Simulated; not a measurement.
# Ge2Mn6, a composed functional: a self-consistent calculation at fixed positions

Program: an electronic-structure code (development build), plane waves with its own PAW datasets. The cell is a crystal's, with a point defect. It was generated, and needn't be a real material.

## Input

Lengths are in Å, energies in eV and positions fractional. Keys for the starting density, mixing and convergence are left out.

```yaml
crystal:
  lattice:
    - [7.548235, -0.007838, 0.005756]
    - [-0.003919, 3.774533, 0.002307]
    - [0.002878, 0.002307, 3.771542]
  atoms:
    - { symbol: Ge, position: [0.017993, 0.929453, 0.996679] }
    - { symbol: Mn, position: [0.511647, 0.990313, 0.940995] }
    - { symbol: Mn, position: [0.010294, 0.504717, 0.458809] }
    - { symbol: Mn, position: [0.522657, 0.550099, 0.479312] }
    - { symbol: Mn, position: [0.244878, 0.031618, 0.503773] }
    - { symbol: Mn, position: [0.74316, 0.048506, 0.532233] }
    - { symbol: Ge, position: [0.231418, 0.513562, 0.025051] }
    - { symbol: Mn, position: [0.788242, 0.469174, 0.910933] }
kpoints:
  mp_grid: { grid: [3, 5, 5], shift: [0.0, 0.5, 0.5] }
magnetization:
  spin_polarized: false
scf:
  occupations: { method: fermi_dirac, width: 0.117 }
  lower_state_search: "off"
hamiltonian:
  pseudopotentials: { kind: paw }
  xc: { exchange: rpbe, correlation: lda }
basis:
  ecutwfc: 420
```

## Result

- Free energy: -32247.7871 eV per cell, -4030.9734 eV per atom (its zero depends on the PAW datasets)
- Energy extrapolated to zero smearing: -32247.4599 eV per cell
- Valence electrons: 118
- k-points at the start of the run: 38
- Spin: not polarised

Electrons near each atom are the smooth valence density's integral over a sphere (radii in Å: Ge 1.40, Mn 1.40). The spheres may overlap, only waves up to 11 Å⁻¹ are summed, and the values aren't ionic charges.

| Atom | Electrons |
|---|---|
| Ge 1 | 13.52 |
| Mn 2 | 14.58 |
| Mn 3 | 14.96 |
| Mn 4 | 14.54 |
| Mn 5 | 14.74 |
| Mn 6 | 14.85 |
| Ge 7 | 13.40 |
| Mn 8 | 14.91 |

Long-wave Fourier components of the smooth valence density, as the integral over the cell of the density times exp(-iG·r), in electrons:

| h k l | d, Å | Re | Im |
|---|---|---|---|
| 1 0 0 | 7.548 | 3.74 | 1.38 |
| 0 1 0 | 3.775 | -1.03 | 2.18 |
| 2 0 0 | 3.774 | 0.72 | -7.90 |
| 0 0 1 | 3.772 | -3.94 | 7.19 |
| 1 -1 0 | 3.379 | -10.6 | -2.11 |
| 1 0 1 | 3.376 | -6.06 | -6.10 |
| 1 1 0 | 3.373 | -2.39 | -1.54 |
| 1 0 -1 | 3.372 | 13.2 | 2.22 |
| 2 -1 0 | 2.672 | -4.88 | -16.5 |
| 2 0 1 | 2.670 | -0.29 | -1.64 |
| 0 1 1 | 2.670 | 2.09 | 11.0 |
| 0 1 -1 | 2.666 | -1.75 | -0.71 |
| 2 1 0 | 2.666 | 0.13 | 10.2 |
| 2 0 -1 | 2.666 | 5.03 | 9.18 |

This state isn't known to be the ground state. Spin polarisation was switched off, and a magnetic state may lie much lower.
